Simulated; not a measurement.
# KAlTe2O8, r2SCAN: a self-consistent calculation at fixed positions

Program: an electronic-structure code (development build), plane waves with its own PAW datasets. The cell is a known structure type with other elements put in, at an estimated volume. It was generated, and needn't be a real material.

## Input

Lengths are in Å, energies in eV and positions fractional. Keys for the starting density, mixing and convergence are left out.

```yaml
crystal:
  lattice:
    - [4.959786, 0.0, 0.0]
    - [-2.479893, 4.295305, 0.0]
    - [0.0, 0.0, 8.389268]
  atoms:
    - { symbol: K, position: [0.0, 0.0, 0.0] }
    - { symbol: Al, position: [0.0, 0.0, 0.5] }
    - { symbol: Te, position: [0.3333, 0.6667, 0.222] }
    - { symbol: Te, position: [0.6667, 0.3333, 0.778] }
    - { symbol: O, position: [0.3333, 0.6667, 0.016] }
    - { symbol: O, position: [0.6667, 0.3333, 0.984] }
    - { symbol: O, position: [0.328, 0.344, 0.317] }
    - { symbol: O, position: [0.656, 0.984, 0.317] }
    - { symbol: O, position: [0.016, 0.672, 0.317] }
    - { symbol: O, position: [0.344, 0.328, 0.683] }
    - { symbol: O, position: [0.984, 0.656, 0.683] }
    - { symbol: O, position: [0.672, 0.016, 0.683] }
kpoints:
  mp_grid: { grid: [4, 4, 2], shift: [0.0, 0.0, 0.0] }
magnetization:
  spin_polarized: false
scf:
  occupations: { method: fermi_dirac, width: 0.0102 }
  lower_state_search: "off"
hamiltonian:
  pseudopotentials: { kind: paw }
  xc: r2scan
basis:
  ecutwfc: 500
```

## Result

- Free energy: -20612.7605 eV per cell, -1717.7300 eV per atom (its zero depends on the PAW datasets)
- Energy extrapolated to zero smearing: -20612.7605 eV per cell
- Valence electrons: 92
- k-points at the start of the run: 14
- Spin: not polarised

Electrons near each atom are the smooth valence density's integral over a sphere (radii in Å: K 1.40, Al 1.40, Te 1.40, O 0.95). The spheres may overlap, only waves up to 11 Å⁻¹ are summed, and the values aren't ionic charges.

| Atom | Electrons |
|---|---|
| K 1 | 7.86 |
| Al 2 | 1.42 |
| Te 3 | 16.05 |
| Te 4 | 16.05 |
| O 5 | 5.80 |
| O 6 | 5.80 |
| O 7 | 5.78 |
| O 8 | 5.78 |
| O 9 | 5.78 |
| O 10 | 5.78 |
| O 11 | 5.78 |
| O 12 | 5.78 |

Long-wave Fourier components of the smooth valence density, as its integral over the cell times exp(-iG·r), in electrons:

| h k l | d, Å | Re | Im |
|---|---|---|---|
| 0 0 1 | 8.389 | 8.21 | 0.00 |
| 0 1 0 | 4.295 | -9.80 | 0.00 |
| 1 0 0 | 4.295 | -9.80 | 0.00 |
| 1 -1 0 | 4.295 | -9.82 | 0.00 |
| 0 0 2 | 4.195 | -25.0 | 0.00 |
| 0 1 1 | 3.823 | 19.2 | 0.00 |
| 0 1 -1 | 3.823 | -22.1 | 0.00 |
| 1 0 1 | 3.823 | -22.1 | 0.00 |
| 1 0 -1 | 3.823 | 19.2 | 0.00 |
| 1 -1 1 | 3.823 | 19.2 | 0.00 |
| 1 -1 -1 | 3.823 | -22.1 | 0.00 |
| 0 1 2 | 3.001 | 15.5 | 0.00 |
| 0 1 -2 | 3.001 | 3.50 | 0.00 |
| 1 0 2 | 3.001 | 3.50 | 0.00 |

This state isn't known to be the ground state.
